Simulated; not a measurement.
# Au3Mn3Ce3, PBE: a self-consistent calculation at fixed positions

Program: an electronic-structure code (development build), plane waves with its own PAW datasets. The cell is a known structure type with other elements put in, then strained and with its atoms displaced. It was generated, and needn't be a real material.

## Input

Lengths are in Å, energies in eV and positions fractional. Keys for the starting density, mixing and convergence are left out.

```yaml
crystal:
  lattice:
    - [7.46539, 0.001693, -0.014826]
    - [-3.731229, 6.310582, -0.026064]
    - [-0.007764, -0.020244, 3.854232]
  atoms:
    - { symbol: Au, position: [0.99138, 0.005693, 0.001703] }
    - { symbol: Mn, position: [0.763734, 0.035935, 0.540726] }
    - { symbol: Mn, position: [0.27352, 0.274375, 0.537707] }
    - { symbol: Mn, position: [0.041123, 0.780232, 0.423794] }
    - { symbol: Au, position: [0.333012, 0.671616, 0.445595] }
    - { symbol: Au, position: [0.691914, 0.314044, 0.573175] }
    - { symbol: Ce, position: [0.429779, 0.061899, 0.029789] }
    - { symbol: Ce, position: [0.582137, 0.584318, 0.018335] }
    - { symbol: Ce, position: [0.023591, 0.430222, 0.979812] }
kpoints:
  mp_grid: { grid: [3, 3, 5], shift: [0.0, 0.5, 0.5] }
magnetization:
  spin_polarized: true
scf:
  occupations: { method: fermi_dirac }
hamiltonian:
  pseudopotentials: { kind: paw }
  xc: pbe
basis:
  ecutwfc: 420
```

## Result

- Free energy: -70870.8879 eV per cell, -7874.5431 eV per atom (its zero depends on the PAW datasets)
- Energy extrapolated to zero smearing: -70870.5905 eV per cell
- Valence electrons: 138
- k-points at the start of the run: 23
- Spin: collinear
- Total spin moment of the cell: about 7.9 μB

Electrons near each atom are the smooth valence density's integral over a sphere (radii in Å: Au 1.40, Mn 1.40, Ce 1.40). The spheres may overlap, only waves up to 11 Å⁻¹ are summed, and the values aren't ionic charges. The spin moments are the program's own, from other spheres that don't overlap.

| Atom | Electrons | Spin moment, μB |
|---|---|---|
| Au 1 | 18.07 | 0.12 |
| Mn 2 | 14.42 | 3.36 |
| Mn 3 | 14.31 | 3.23 |
| Mn 4 | 14.25 | 3.43 |
| Au 5 | 18.11 | 0.04 |
| Au 6 | 18.30 | 0.07 |
| Ce 7 | 9.58 | -0.65 |
| Ce 8 | 9.45 | -0.76 |
| Ce 9 | 9.56 | -0.62 |

Long-wave Fourier components of the smooth valence density, as its integral over the cell times exp(-iG·r), in electrons:

| h k l | d, Å | Re | Im |
|---|---|---|---|
| 1 0 0 | 6.427 | 7.36 | -2.17 |
| 1 -1 0 | 6.424 | 1.76 | 2.50 |
| 0 1 0 | 6.311 | 8.12 | -7.27 |
| 0 0 1 | 3.854 | -25.8 | 0.55 |
| 2 -1 0 | 3.733 | 14.4 | -13.4 |
| 1 1 0 | 3.666 | 29.4 | 16.9 |
| 1 -2 0 | 3.665 | 17.9 | 3.90 |
| 1 0 -1 | 3.318 | 20.4 | 5.49 |
| 1 -1 1 | 3.308 | 14.5 | -2.75 |
| 0 1 -1 | 3.305 | -9.63 | 1.26 |
| 1 -1 -1 | 3.302 | 17.3 | -2.97 |
| 1 0 1 | 3.292 | -0.68 | -0.42 |
| 0 1 1 | 3.274 | 24.9 | 1.32 |
| 2 0 0 | 3.213 | -3.94 | 1.59 |

This state isn't known to be the ground state. An open f shell has many self-consistent states, and a run often ends in a higher one.
